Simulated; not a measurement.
# Cr4N3C, revPBE: a self-consistent calculation at fixed positions

Program: an electronic-structure code (development build), plane waves with its own PAW datasets. The cell is a crystal's, with a point defect. It was generated, and needn't be a real material.

## Input

Lengths are in Å, energies in eV and positions fractional. Keys for the starting density, mixing and convergence are left out.

```yaml
crystal:
  lattice:
    - [-2.002268, 4.119884, 2.107522]
    - [1.999345, -1.995204, 4.082645]
    - [2.055846, 2.079726, 0.014011]
  atoms:
    - { symbol: Cr, position: [0.019969, 0.00258, 0.947606] }
    - { symbol: Cr, position: [0.004153, 0.519334, 0.435579] }
    - { symbol: Cr, position: [0.522308, 0.741479, 0.739287] }
    - { symbol: Cr, position: [0.501426, 0.233416, 0.245319] }
    - { symbol: "N", position: [0.253644, 0.397548, 0.925444] }
    - { symbol: "N", position: [0.256159, 0.892489, 0.355117] }
    - { symbol: C, position: [0.738767, 0.135696, 0.686328] }
    - { symbol: "N", position: [0.756429, 0.655551, 0.130324] }
kpoints:
  mp_grid: { grid: [4, 4, 6], shift: [0.5, 0.0, 0.5] }
magnetization:
  spin_polarized: false
scf:
  occupations: { method: fermi_dirac }
  lower_state_search: "off"
hamiltonian:
  pseudopotentials: { kind: paw }
  xc: revpbe
basis:
  ecutwfc: 420
```

## Result

- Free energy: -14931.1895 eV per cell, -1866.3987 eV per atom (its zero depends on the PAW datasets)
- Energy extrapolated to zero smearing: -14931.0049 eV per cell
- Valence electrons: 75
- k-points at the start of the run: 48
- Spin: not polarised

Electrons near each atom are the smooth valence density's integral over a sphere (radii in Å: Cr 1.40, N 1.02, C 1.06). The spheres may overlap, only waves up to 11 Å⁻¹ are summed, and the values aren't ionic charges.

| Atom | Electrons |
|---|---|
| Cr 1 | 14.38 |
| Cr 2 | 14.43 |
| Cr 3 | 14.45 |
| Cr 4 | 14.47 |
| N 5 | 5.07 |
| N 6 | 5.09 |
| C 7 | 4.07 |
| N 8 | 5.11 |

Long-wave Fourier components of the smooth valence density, as its integral over the cell times exp(-iG·r), in electrons:

| h k l | d, Å | Re | Im |
|---|---|---|---|
| 0 1 0 | 4.907 | 0.39 | 2.45 |
| 1 0 0 | 4.748 | -0.30 | -1.00 |
| 1 -1 0 | 3.705 | 1.49 | -2.71 |
| 1 1 0 | 3.179 | -2.94 | 0.05 |
| 1 0 1 | 2.806 | -1.05 | -1.25 |
| 0 0 1 | 2.783 | 2.15 | -2.00 |
| 1 -1 1 | 2.481 | -1.26 | 8.38 |
| 0 1 1 | 2.472 | -0.33 | 1.80 |
| 0 2 0 | 2.453 | 0.07 | -3.79 |
| 1 1 1 | 2.394 | 21.7 | 7.18 |
| 2 0 0 | 2.374 | 21.0 | -4.43 |
| 0 1 -1 | 2.372 | 20.2 | -6.17 |
| 1 -2 0 | 2.329 | 20.9 | -5.11 |
| 2 -1 0 | 2.277 | -0.94 | -1.20 |

This state isn't known to be the ground state.
